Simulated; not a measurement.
# F3Mo, HSE06: a self-consistent calculation at fixed positions

Program: an electronic-structure code (development build), plane waves with its own PAW datasets. The cell matches entry 2311072 of the Crystallography Open Database, at 0.972 times its volume per atom.

## Input

Lengths are in Å, energies in eV and positions fractional. Keys for the starting density, mixing and convergence are left out.

```yaml
crystal:
  lattice:
    - [3.861973, 0.0, 0.0]
    - [0.0, 3.861973, 0.0]
    - [0.0, 0.0, 3.861973]
  atoms:
    - { symbol: F, position: [0.5, 0.0, 0.0] }
    - { symbol: F, position: [0.0, 0.5, 0.0] }
    - { symbol: F, position: [0.0, 0.0, 0.5] }
    - { symbol: Mo, position: [0.0, 0.0, 0.0], spin: 2.0 }
kpoints:
  mp_grid: { grid: [5, 5, 5], shift: [0, 0, 0] }
magnetization:
  spin_polarized: true
scf:
  occupations: { method: fermi_dirac, width: 0.0336 }
hamiltonian:
  pseudopotentials: { kind: paw }
  xc: hse06
basis:
  ecutwfc: 420
```

## Result

- Free energy: -7382.9274 eV per cell, -1845.7318 eV per atom (its zero depends on the PAW datasets)
- Energy extrapolated to zero smearing: -7382.9274 eV per cell
- Valence electrons: 35
- k-points at the start of the run: 10
- Spin: collinear
- Total spin moment of the cell: about 3.0 μB

Electrons near each atom are the smooth valence density's integral over a sphere (radii in Å: F 0.96, Mo 1.40). The spheres may overlap, only waves up to 11 Å⁻¹ are summed, and the values aren't ionic charges. The spin moments are the program's own, from other spheres that don't overlap.

| Atom | Electrons | Spin moment, μB |
|---|---|---|
| F 1 | 6.89 | 0.09 |
| F 2 | 6.89 | 0.09 |
| F 3 | 6.89 | 0.09 |
| Mo 4 | 13.54 | 1.56 |

Long-wave Fourier components of the smooth valence density, as the integral over the cell of the density times exp(-iG·r), in electrons:

| h k l | d, Å | Re | Im |
|---|---|---|---|
| 0 0 1 | 3.862 | 15.4 | 0.00 |
| 0 1 0 | 3.862 | 15.4 | 0.00 |
| 1 0 0 | 3.862 | 15.4 | 0.00 |
| 0 1 1 | 2.731 | 1.73 | 0.00 |
| 0 1 -1 | 2.731 | 1.73 | 0.00 |
| 1 0 1 | 2.731 | 1.73 | 0.00 |
| 1 0 -1 | 2.731 | 1.73 | 0.00 |
| 1 1 0 | 2.731 | 1.73 | 0.00 |
| 1 -1 0 | 2.731 | 1.73 | 0.00 |
| 1 1 1 | 2.230 | -8.03 | 0.00 |
| 1 1 -1 | 2.230 | -8.03 | 0.00 |
| 1 -1 1 | 2.230 | -8.03 | 0.00 |
| 1 -1 -1 | 2.230 | -8.03 | 0.00 |
| 0 0 2 | 1.931 | 15.8 | 0.00 |

This state isn't known to be the ground state.
